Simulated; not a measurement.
# SiCd2, r2SCAN with spin-orbit coupling: a self-consistent calculation at fixed positions

Program: an electronic-structure code (development build), plane waves with its own PAW datasets. The cell is a known structure type with other elements put in, then strained and with its atoms displaced. It was generated, and needn't be a real material.

## Input

Lengths are in Å, energies in eV and positions fractional. Keys for the starting density, mixing and convergence are left out.

```yaml
crystal:
  lattice:
    - [1.763428, 3.046499, -0.042316]
    - [-1.855373, 3.099584, 0.018163]
    - [-0.099432, -0.022926, 5.739803]
  atoms:
    - { symbol: Si, position: [0.023255, 0.991594, 0.981275] }
    - { symbol: Cd, position: [0.385449, 0.292262, 0.252493] }
    - { symbol: Cd, position: [0.661769, 0.638275, 0.749329] }
kpoints:
  mp_grid: { grid: [6, 6, 3], shift: [0.0, 0.5, 0.5] }
magnetization:
  noncollinear: true
  spin_orbit: true
scf:
  occupations: { method: cold, width: 0.0134 }
hamiltonian:
  pseudopotentials: { kind: paw_fr }
  xc: r2scan
basis:
  ecutwfc: 500
```

## Result

- Free energy: -17156.8499 eV per cell, -5718.9500 eV per atom (its zero depends on the PAW datasets)
- Energy extrapolated to zero smearing: -17156.8499 eV per cell
- Valence electrons: 44
- k-points at the start of the run: 54
- Spin: spinor wavefunctions, with every site's spin moment under 0.01 μB

Electrons near each atom are the smooth valence density's integral over a sphere (radii in Å: Si 1.40, Cd 1.40). The spheres may overlap, only waves up to 11 Å⁻¹ are summed, and the values aren't ionic charges.

| Atom | Electrons |
|---|---|
| Si 1 | 3.58 |
| Cd 2 | 18.82 |
| Cd 3 | 18.96 |

Long-wave Fourier components of the smooth valence density, as its integral over the cell times exp(-iG·r), in electrons:

| h k l | d, Å | Re | Im |
|---|---|---|---|
| 0 0 1 | 5.737 | 2.50 | 0.34 |
| 0 1 0 | 3.158 | -11.4 | -2.75 |
| 1 0 0 | 3.076 | -16.3 | 2.43 |
| 1 1 0 | 3.072 | -9.03 | -0.83 |
| 0 0 2 | 2.869 | -25.2 | 0.53 |
| 0 1 1 | 2.797 | -21.2 | -4.61 |
| 1 0 -1 | 2.750 | 20.0 | -2.97 |
| 0 1 -1 | 2.737 | 22.5 | 4.92 |
| 1 1 -1 | 2.718 | -22.3 | -1.93 |
| 1 1 1 | 2.698 | 23.8 | 1.50 |
| 1 0 1 | 2.674 | -17.8 | 2.87 |
| 0 1 2 | 2.151 | 9.53 | 2.02 |
| 1 0 -2 | 2.134 | 12.6 | -1.75 |
| 1 1 -2 | 2.106 | 7.71 | 0.58 |

This state isn't known to be the ground state.
